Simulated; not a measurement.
# CrF3Tl, PBE +U: a self-consistent calculation at fixed positions

Program: an electronic-structure code (development build), plane waves with its own PAW datasets. The cell is a known structure type with other elements put in, at an estimated volume. It was generated, and needn't be a real material.

## Input

Lengths are in Å, energies in eV and positions fractional. Keys for the starting density, mixing and convergence are left out.

```yaml
crystal:
  lattice:
    - [4.30846938, 0.0, 0.0]
    - [0.0, 4.30846938, 0.0]
    - [0.0, 0.0, 4.30846938]
  symmetry: { detect: false, time_reversal: true }
  atoms:
    - { symbol: Cr, position: [0.0, 0.0, 0.0], spin: 4.0 }
    - { symbol: F, position: [0.5, 0.0, 0.0] }
    - { symbol: F, position: [0.0, 0.5, 0.0] }
    - { symbol: F, position: [0.0, 0.0, 0.5] }
    - { symbol: Tl, position: [0.5, 0.5, 0.5] }
kpoints:
  mp_grid: { grid: [4, 4, 4], shift: [0.5, 0.5, 0.5] }
magnetization:
  spin_polarized: true
scf:
  occupations: { method: fermi_dirac }
  lower_state_search: "off"
hamiltonian:
  pseudopotentials: { kind: paw }
  xc: pbe
  hubbard:
    projectors: all-electron-ortho-atomic
    sites: [{ l: d, u_eff: 3.19, site: 0 }]
basis:
  ecutwfc: 420
```

## Result

- Free energy: -17247.7510 eV per cell, -3449.5502 eV per atom (its zero depends on the PAW datasets)
- Energy extrapolated to zero smearing: -17247.7476 eV per cell
- Valence electrons: 48
- k-points at the start of the run: 32
- Spin: collinear
- Total spin moment of the cell: about 4.0 μB

Electrons near each atom are the smooth valence density's integral over a sphere (radii in Å: Cr 1.40, F 0.96, Tl 1.40). The spheres may overlap, only waves up to 11 Å⁻¹ are summed, and the values aren't ionic charges. The spin moments are the program's own, from other spheres that don't overlap.

| Atom | Electrons | Spin moment, μB |
|---|---|---|
| Cr 1 | 12.97 | 3.29 |
| F 2 | 6.70 | 0.04 |
| F 3 | 6.70 | 0.04 |
| F 4 | 6.69 | 0.00 |
| Tl 5 | 11.10 | 0.00 |

Eigenvalues of the Hubbard occupation matrices (spin up; spin down):

- Cr 1 3d: 0.14 0.97 0.99 0.99 0.99; 0.03 0.03 0.03 0.08 0.09

Long-wave Fourier components of the smooth valence density, as its integral over the cell times exp(-iG·r), in electrons:

| h k l | d, Å | Re | Im |
|---|---|---|---|
| 0 0 1 | 4.309 | 8.23 | 0.00 |
| 0 1 0 | 4.309 | 8.12 | 0.00 |
| 1 0 0 | 4.309 | 8.12 | 0.00 |
| 0 1 1 | 3.046 | 10.9 | 0.00 |
| 0 1 -1 | 3.046 | 10.9 | 0.00 |
| 1 0 1 | 3.046 | 10.9 | 0.00 |
| 1 0 -1 | 3.046 | 10.9 | 0.00 |
| 1 1 0 | 3.046 | 10.8 | 0.00 |
| 1 -1 0 | 3.046 | 10.8 | 0.00 |
| 1 1 1 | 2.487 | -12.0 | 0.00 |
| 1 1 -1 | 2.487 | -12.0 | 0.00 |
| 1 -1 1 | 2.487 | -12.0 | 0.00 |
| 1 -1 -1 | 2.487 | -12.0 | 0.00 |
| 0 0 2 | 2.154 | 24.8 | 0.00 |

This state isn't known to be the ground state.
